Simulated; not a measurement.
# K2LiF6Co, PBE: a self-consistent calculation at fixed positions

Program: an electronic-structure code (development build), plane waves with its own PAW datasets. The cell is a known structure type with other elements put in, at an estimated volume. It was generated, and needn't be a real material.

## Input

Lengths are in Å, energies in eV and positions fractional. Keys for the starting density, mixing and convergence are left out.

```yaml
crystal:
  lattice:
    - [0.0, 4.10452152, 4.10452152]
    - [4.10452152, 0.0, 4.10452152]
    - [4.10452152, 4.10452152, 0.0]
  atoms:
    - { symbol: K, position: [0.25, 0.25, 0.25] }
    - { symbol: K, position: [0.75, 0.75, 0.75] }
    - { symbol: Li, position: [0.5, 0.5, 0.5] }
    - { symbol: F, position: [0.76, 0.24, 0.24] }
    - { symbol: F, position: [0.24, 0.76, 0.24] }
    - { symbol: F, position: [0.24, 0.76, 0.76] }
    - { symbol: F, position: [0.76, 0.24, 0.76] }
    - { symbol: F, position: [0.24, 0.24, 0.76] }
    - { symbol: F, position: [0.76, 0.76, 0.24] }
    - { symbol: Co, position: [0.0, 0.0, 0.0] }
  symmetry: { detect: false, time_reversal: true }
kpoints:
  mp_grid: { grid: [4, 4, 4], shift: [0.0, 0.0, 0.0] }
magnetization:
  spin_polarized: true
scf:
  occupations: { method: cold, width: 0.2591 }
  lower_state_search: "off"
hamiltonian:
  pseudopotentials: { kind: paw }
  xc: pbe
basis:
  ecutwfc: 420
```

## Result

- Free energy: -13264.7906 eV per cell, -1326.4791 eV per atom (its zero depends on the PAW datasets)
- Energy extrapolated to zero smearing: -13264.7591 eV per cell
- Valence electrons: 80
- k-points at the start of the run: 36
- Spin: collinear
- Total spin moment of the cell: about 4.0 μB

Electrons near each atom are the smooth valence density's integral over a sphere (radii in Å: K 1.40, Li 1.40, F 0.96, Co 1.39). The spheres may overlap, only waves up to 11 Å⁻¹ are summed, and the values aren't ionic charges. The spin moments are the program's own, from other spheres that don't overlap.

| Atom | Electrons | Spin moment, μB |
|---|---|---|
| K 1 | 7.81 | 0.00 |
| K 2 | 7.81 | 0.00 |
| Li 3 | 2.88 | 0.01 |
| F 4 | 6.68 | 0.13 |
| F 5 | 6.68 | 0.13 |
| F 6 | 6.68 | 0.13 |
| F 7 | 6.68 | 0.13 |
| F 8 | 6.68 | 0.13 |
| F 9 | 6.68 | 0.13 |
| Co 10 | 16.74 | 3.00 |

Long-wave Fourier components of the smooth valence density, as its integral over the cell times exp(-iG·r), in electrons:

| h k l | d, Å | Re | Im |
|---|---|---|---|
| 0 0 1 | 4.739 | 14.6 | 0.00 |
| 0 1 0 | 4.739 | 14.6 | 0.00 |
| 1 0 0 | 4.739 | 14.6 | 0.00 |
| 1 1 1 | 4.739 | 14.6 | 0.00 |
| 0 1 1 | 4.104 | 15.8 | 0.00 |
| 1 0 1 | 4.104 | 15.8 | 0.00 |
| 1 1 0 | 4.104 | 15.8 | 0.00 |
| 0 1 -1 | 2.902 | 13.0 | 0.00 |
| 1 0 -1 | 2.902 | 13.0 | 0.00 |
| 1 1 2 | 2.902 | 13.0 | 0.00 |
| 1 -1 0 | 2.902 | 13.0 | 0.00 |
| 1 2 1 | 2.902 | 13.0 | 0.00 |
| 2 1 1 | 2.902 | 13.0 | 0.00 |
| 0 1 2 | 2.475 | 8.76 | 0.00 |

This state isn't known to be the ground state.
